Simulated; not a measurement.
# NbN, PBE +U with spin-orbit coupling: a self-consistent calculation at fixed positions

Program: an electronic-structure code (development build), plane waves with its own PAW datasets. The cell is a known structure type with other elements put in, at an estimated volume, with no exact symmetry. It was generated, and needn't be a real material.

## Input

Lengths are in Å, energies in eV and positions fractional. Keys for the starting density, mixing and convergence are left out.

```yaml
crystal:
  lattice:
    - [0.0, 2.34066157, 2.34066157]
    - [2.34066157, 0.0, 2.34066157]
    - [2.34066157, 2.34066157, 0.0]
  atoms:
    - { symbol: Nb, position: [0.991992478, 0.000769755, 0.994023157] }
    - { symbol: "N", position: [0.249430794, 0.246217896, 0.25528649] }
kpoints:
  mp_grid: { grid: [7, 7, 7], shift: [0.0, 0.0, 0.0] }
magnetization:
  noncollinear: true
  spin_orbit: true
scf:
  occupations: { method: fermi_dirac, width: 0.0198 }
hamiltonian:
  pseudopotentials: { kind: paw_fr }
  xc: pbe
  hubbard:
    projectors: all-electron-ortho-atomic
    sites: [{ species: Nb, l: d, u: 3.77, j: 0.68 }]
basis:
  ecutwfc: 420
```

## Result

- Free energy: -4935.0304 eV per cell, -2467.5152 eV per atom (its zero depends on the PAW datasets)
- Energy extrapolated to zero smearing: -4935.0296 eV per cell
- Valence electrons: 18
- k-points at the start of the run: 172
- Spin: spinor wavefunctions, with every site's spin moment under 0.01 μB

Electrons near each atom are the smooth valence density's integral over a sphere (radii in Å: Nb 1.40, N 1.02). The spheres may overlap, only waves up to 11 Å⁻¹ are summed, and the values aren't ionic charges.

| Atom | Electrons |
|---|---|
| Nb 1 | 11.87 |
| N 2 | 5.19 |

Eigenvalues of the Hubbard occupation matrices (spin and orbital together):

- Nb 1 4d: 0.31 0.31 0.31 0.31 0.44 0.44 0.45 0.45 0.45 0.45

Long-wave Fourier components of the smooth valence density, as its integral over the cell times exp(-iG·r), in electrons:

| h k l | d, Å | Re | Im |
|---|---|---|---|
| 0 0 1 | 2.703 | 5.89 | -2.90 |
| 0 1 0 | 2.703 | 6.07 | -3.15 |
| 1 0 0 | 2.703 | 6.00 | -2.82 |
| 1 1 1 | 2.703 | 5.99 | 3.61 |
| 0 1 1 | 2.341 | 2.17 | 0.19 |
| 1 0 1 | 2.341 | 2.15 | 0.53 |
| 1 1 0 | 2.341 | 2.17 | 0.15 |
| 1 2 1 | 1.655 | 3.86 | 0.21 |
| 2 1 1 | 1.655 | 3.84 | 0.31 |
| 0 1 -1 | 1.655 | 3.85 | -0.02 |
| 1 0 -1 | 1.655 | 3.84 | 0.08 |
| 1 1 2 | 1.655 | 3.84 | 0.23 |
| 1 -1 0 | 1.655 | 3.85 | 0.10 |
| 0 1 2 | 1.411 | 1.47 | 0.93 |

A later search on this cell and these settings reached a lower state, so the state above isn't the ground state.
